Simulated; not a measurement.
# TaAl3, PBE: a self-consistent calculation at fixed positions

Program: an electronic-structure code (development build), plane waves with its own PAW datasets. The cell matches entry 4312726 of the Crystallography Open Database, at 1.047 times its volume per atom.

## Input

Lengths are in Å, energies in eV and positions fractional. Keys for the starting density, mixing and convergence are left out.

```yaml
crystal:
  lattice:
    - [0.0, 3.900219, 0.0]
    - [3.900219, 0.0, 0.0]
    - [1.95011, 1.95011, -4.335709]
  atoms:
    - { symbol: Ta, position: [0.5, 0.5, 0.0] }
    - { symbol: Al, position: [0.0, 0.0, 0.0] }
    - { symbol: Al, position: [0.75, 0.25, 0.5] }
    - { symbol: Al, position: [0.25, 0.75, 0.5] }
kpoints:
  mp_grid: { grid: [5, 5, 4], shift: [0.5, 0.5, 0.5] }
magnetization:
  spin_polarized: false
scf:
  occupations: { method: fermi_dirac }
  lower_state_search: "off"
hamiltonian:
  pseudopotentials: { kind: paw }
  xc: pbe
basis:
  ecutwfc: 420
```

## Result

- Free energy: -11546.0214 eV per cell, -2886.5053 eV per atom (its zero depends on the PAW datasets)
- Energy extrapolated to zero smearing: -11546.0116 eV per cell
- Valence electrons: 22
- k-points at the start of the run: 30
- Spin: not polarised

Electrons near each atom are the smooth valence density's integral over a sphere (radii in Å: Ta 1.40, Al 1.40). The spheres may overlap, only waves up to 11 Å⁻¹ are summed, and the values aren't ionic charges.

| Atom | Electrons |
|---|---|
| Ta 1 | 11.23 |
| Al 2 | 2.30 |
| Al 3 | 2.25 |
| Al 4 | 2.25 |

Long-wave Fourier components of the smooth valence density, as its integral over the cell times exp(-iG·r), in electrons:

| h k l | d, Å | Re | Im |
|---|---|---|---|
| 0 0 1 | 4.336 | 7.75 | 0.00 |
| 0 1 0 | 3.557 | -6.98 | 0.00 |
| 1 0 1 | 3.557 | -6.98 | 0.00 |
| 0 1 1 | 3.557 | -6.98 | 0.00 |
| 1 0 0 | 3.557 | -6.98 | 0.00 |
| 1 1 1 | 2.758 | 5.56 | 0.00 |
| 1 -1 0 | 2.758 | 5.55 | 0.00 |
| 1 1 0 | 2.327 | 4.57 | 0.00 |
| 1 1 2 | 2.327 | 4.57 | 0.00 |
| 1 -1 1 | 2.327 | 4.57 | 0.00 |
| 1 -1 -1 | 2.327 | 4.57 | 0.00 |
| 1 0 2 | 2.322 | -4.37 | 0.00 |
| 0 1 -1 | 2.322 | -4.37 | 0.00 |
| 1 0 -1 | 2.322 | -4.37 | 0.00 |

This state isn't known to be the ground state.
